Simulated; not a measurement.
# Cu2B2Gd, PBE: a self-consistent calculation at fixed positions

Program: an electronic-structure code (development build), plane waves with its own PAW datasets. The cell is a known structure type with other elements put in, then strained and with its atoms displaced. It was generated, and needn't be a real material.

## Input

Lengths are in Å, energies in eV and positions fractional. Keys for the starting density, mixing and convergence are left out.

```yaml
crystal:
  lattice:
    - [0.072565, 3.581895, -0.072683]
    - [3.579493, 0.072565, -0.064571]
    - [1.90829, 1.919826, -4.77603]
  atoms:
    - { symbol: Cu, position: [0.743539, 0.240818, 0.493225] }
    - { symbol: Cu, position: [0.234304, 0.757105, 0.51085] }
    - { symbol: B, position: [0.347589, 0.395806, 0.257971] }
    - { symbol: B, position: [0.640633, 0.637072, 0.756143] }
    - { symbol: Gd, position: [0.994508, 0.007607, 0.985583] }
kpoints:
  mp_grid: { grid: [5, 5, 4], shift: [0.0, 0.0, 0.0] }
magnetization:
  spin_polarized: false
scf:
  occupations: { method: fermi_dirac }
  lower_state_search: "off"
hamiltonian:
  pseudopotentials: { kind: paw }
  xc: pbe
basis:
  ecutwfc: 420
```

## Result

- Free energy: -22887.3210 eV per cell, -4577.4642 eV per atom (its zero depends on the PAW datasets)
- Energy extrapolated to zero smearing: -22886.9379 eV per cell
- Valence electrons: 62
- k-points at the start of the run: 51
- Spin: not polarised

Electrons near each atom are the smooth valence density's integral over a sphere (radii in Å: Cu 1.40, B 1.15, Gd 1.40). The spheres may overlap, only waves up to 11 Å⁻¹ are summed, and the values aren't ionic charges.

| Atom | Electrons |
|---|---|
| Cu 1 | 19.23 |
| Cu 2 | 19.23 |
| B 3 | 2.76 |
| B 4 | 2.82 |
| Gd 5 | 15.95 |

Long-wave Fourier components of the smooth valence density, as its integral over the cell times exp(-iG·r), in electrons:

| h k l | d, Å | Re | Im |
|---|---|---|---|
| 0 0 1 | 4.702 | -19.7 | 1.72 |
| 1 0 1 | 3.388 | 9.70 | 1.52 |
| 0 1 1 | 3.381 | 6.10 | 0.86 |
| 0 1 0 | 3.305 | 10.6 | -0.28 |
| 1 0 0 | 3.301 | 10.4 | 0.39 |
| 1 1 1 | 2.581 | -15.7 | -1.25 |
| 1 -1 0 | 2.481 | -15.7 | -0.68 |
| 1 0 2 | 2.405 | 7.16 | 1.65 |
| 0 1 2 | 2.398 | 13.7 | 0.78 |
| 0 0 2 | 2.351 | 31.5 | 0.98 |
| 0 1 -1 | 2.318 | 9.15 | -1.18 |
| 1 1 2 | 2.314 | 33.0 | 2.59 |
| 1 0 -1 | 2.314 | 7.14 | -0.53 |
| 1 1 0 | 2.213 | 31.7 | 1.77 |

This state isn't known to be the ground state.
